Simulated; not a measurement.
# O8Li2Fe2P2, PBE +U: a self-consistent calculation at fixed positions

Program: an electronic-structure code (development build), plane waves with its own PAW datasets. The cell is strained, with displaced atoms. It was generated, and needn't be a real material.

## Input

Lengths are in Å, energies in eV and positions fractional. Keys for the starting density, mixing and convergence are left out.

```yaml
crystal:
  lattice:
    - [2.577064, 4.186911, -0.032798]
    - [2.713901, -4.278445, -0.113471]
    - [0.163094, -0.060172, -5.991131]
  atoms:
    - { symbol: O, position: [0.685254, 0.760613, 0.747155] }
    - { symbol: O, position: [0.309155, 0.243119, 0.25323] }
    - { symbol: O, position: [0.761471, 0.697888, 0.24795] }
    - { symbol: O, position: [0.238871, 0.308408, 0.745556] }
    - { symbol: Li, position: [0.679023, 0.321099, 0.742614] }
    - { symbol: Li, position: [0.318035, 0.672285, 0.246422] }
    - { symbol: Fe, position: [0.005709, 0.997006, 0.997713] }
    - { symbol: Fe, position: [0.007057, 0.003291, 0.503161] }
    - { symbol: P, position: [0.349395, 0.654104, 0.747291] }
    - { symbol: P, position: [0.643621, 0.362846, 0.242881] }
    - { symbol: O, position: [0.232616, 0.752437, 0.956089] }
    - { symbol: O, position: [0.759129, 0.241344, 0.453361] }
    - { symbol: O, position: [0.760092, 0.250573, 0.040241] }
    - { symbol: O, position: [0.246236, 0.750677, 0.541983] }
kpoints:
  mp_grid: { grid: [4, 4, 3], shift: [0.5, 0.0, 0.5] }
magnetization:
  spin_polarized: true
scf:
  occupations: { method: fermi_dirac }
hamiltonian:
  pseudopotentials: { kind: paw }
  xc: pbe
  hubbard: { projectors: atomic, sites: [{ species: Fe, l: d, u_eff: 1.69 }] }
basis:
  ecutwfc: 420
```

## Result

- Free energy: -15426.0451 eV per cell, -1101.8604 eV per atom (its zero depends on the PAW datasets)
- Energy extrapolated to zero smearing: -15426.0443 eV per cell
- Valence electrons: 96
- k-points at the start of the run: 24
- Spin: collinear
- Total spin moment of the cell: about 8.0 μB

Electrons near each atom are the smooth valence density's integral over a sphere (radii in Å: O 0.95, Li 1.40, Fe 1.40, P 1.39). The spheres may overlap, only waves up to 11 Å⁻¹ are summed, and the values aren't ionic charges. The spin moments are the program's own, from other spheres that don't overlap.

| Atom | Electrons | Spin moment, μB |
|---|---|---|
| O 1 | 6.00 | 0.06 |
| O 2 | 6.02 | 0.06 |
| O 3 | 5.95 | 0.06 |
| O 4 | 5.91 | 0.07 |
| Li 5 | 3.56 | 0.00 |
| Li 6 | 3.57 | 0.00 |
| Fe 7 | 15.56 | 3.33 |
| Fe 8 | 15.54 | 3.38 |
| P 9 | 10.03 | 0.01 |
| P 10 | 9.74 | 0.01 |
| O 11 | 5.93 | 0.03 |
| O 12 | 5.89 | 0.04 |
| O 13 | 5.90 | 0.03 |
| O 14 | 6.00 | 0.03 |

Long-wave Fourier components of the smooth valence density, as its integral over the cell times exp(-iG·r), in electrons:

| h k l | d, Å | Re | Im |
|---|---|---|---|
| 0 0 1 | 5.984 | -0.19 | 0.47 |
| 0 1 0 | 4.548 | 18.6 | 0.14 |
| 1 0 0 | 4.417 | 19.4 | -1.18 |
| 1 -1 0 | 4.230 | 20.0 | -0.52 |
| 0 1 1 | 3.724 | -6.09 | 1.22 |
| 1 0 1 | 3.616 | 6.33 | 0.70 |
| 0 1 -1 | 3.526 | 5.44 | 0.09 |
| 1 0 -1 | 3.494 | -5.08 | 0.08 |
| 1 -1 -1 | 3.484 | 8.10 | -1.12 |
| 1 -1 1 | 3.425 | -8.50 | -1.23 |
| 0 0 2 | 2.992 | 13.4 | -0.52 |
| 1 1 0 | 2.642 | 27.5 | -0.54 |
| 0 1 2 | 2.567 | 26.2 | 0.27 |
| 1 -2 0 | 2.522 | 22.4 | -0.68 |

This state isn't known to be the ground state.
